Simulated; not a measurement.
# W, PBE: a self-consistent calculation at fixed positions

Program: an electronic-structure code (development build), plane waves with its own PAW datasets. The system is an isolated atom, molecule or cluster in a periodic box.

## Input

Lengths are in Å, energies in eV and positions fractional. Keys for the starting density, mixing and convergence are left out.

```yaml
crystal:
  lattice:
    - [7.62187, 0.0, 0.0]
    - [0.0, 6.473443, 0.0]
    - [0.0, 0.0, 7.849863]
  atoms:
    - { symbol: W, position: [0.42964, 0.046508, 0.641194] }
kpoints:
  mp_grid: { grid: [1, 1, 1], shift: [0.0, 0.0, 0.0] }
magnetization:
  spin_polarized: false
scf:
  occupations: { method: fermi_dirac }
  lower_state_search: "off"
hamiltonian:
  pseudopotentials: { kind: paw }
  xc: pbe
basis:
  ecutwfc: 420
```

## Result

- Free energy: -10374.2420 eV per cell, -10374.2420 eV per atom (its zero depends on the PAW datasets)
- Energy extrapolated to zero smearing: -10373.9078 eV per cell
- Valence electrons: 14
- k-points at the start of the run: 1
- Spin: not polarised

Electrons near each atom are the smooth valence density's integral over a sphere (radii in Å: W 1.40). The spheres may overlap, only waves up to 11 Å⁻¹ are summed, and the values aren't ionic charges.

| Atom | Electrons |
|---|---|
| W 1 | 11.75 |

Long-wave Fourier components of the smooth valence density, as its integral over the cell times exp(-iG·r), in electrons:

| h k l | d, Å | Re | Im |
|---|---|---|---|
| 0 0 1 | 7.850 | -7.86 | 9.64 |
| 1 0 0 | 7.622 | -11.2 | -5.28 |
| 0 1 0 | 6.473 | 11.3 | -3.39 |
| 1 0 1 | 5.468 | 10.0 | -4.78 |
| 1 0 -1 | 5.468 | 2.66 | 10.8 |
| 0 1 1 | 4.994 | -4.05 | 9.82 |
| 0 1 -1 | 4.994 | -8.80 | -5.95 |
| 1 1 0 | 4.934 | -10.4 | -1.58 |
| 1 -1 0 | 4.934 | -7.84 | -7.07 |
| 1 1 1 | 4.177 | 7.10 | -6.45 |
| 1 1 -1 | 4.177 | 4.88 | 8.26 |
| 1 -1 1 | 4.177 | 9.49 | -1.46 |
| 1 -1 -1 | 4.177 | -0.49 | 9.58 |
| 0 0 2 | 3.925 | -1.87 | -9.05 |

This state isn't known to be the ground state.
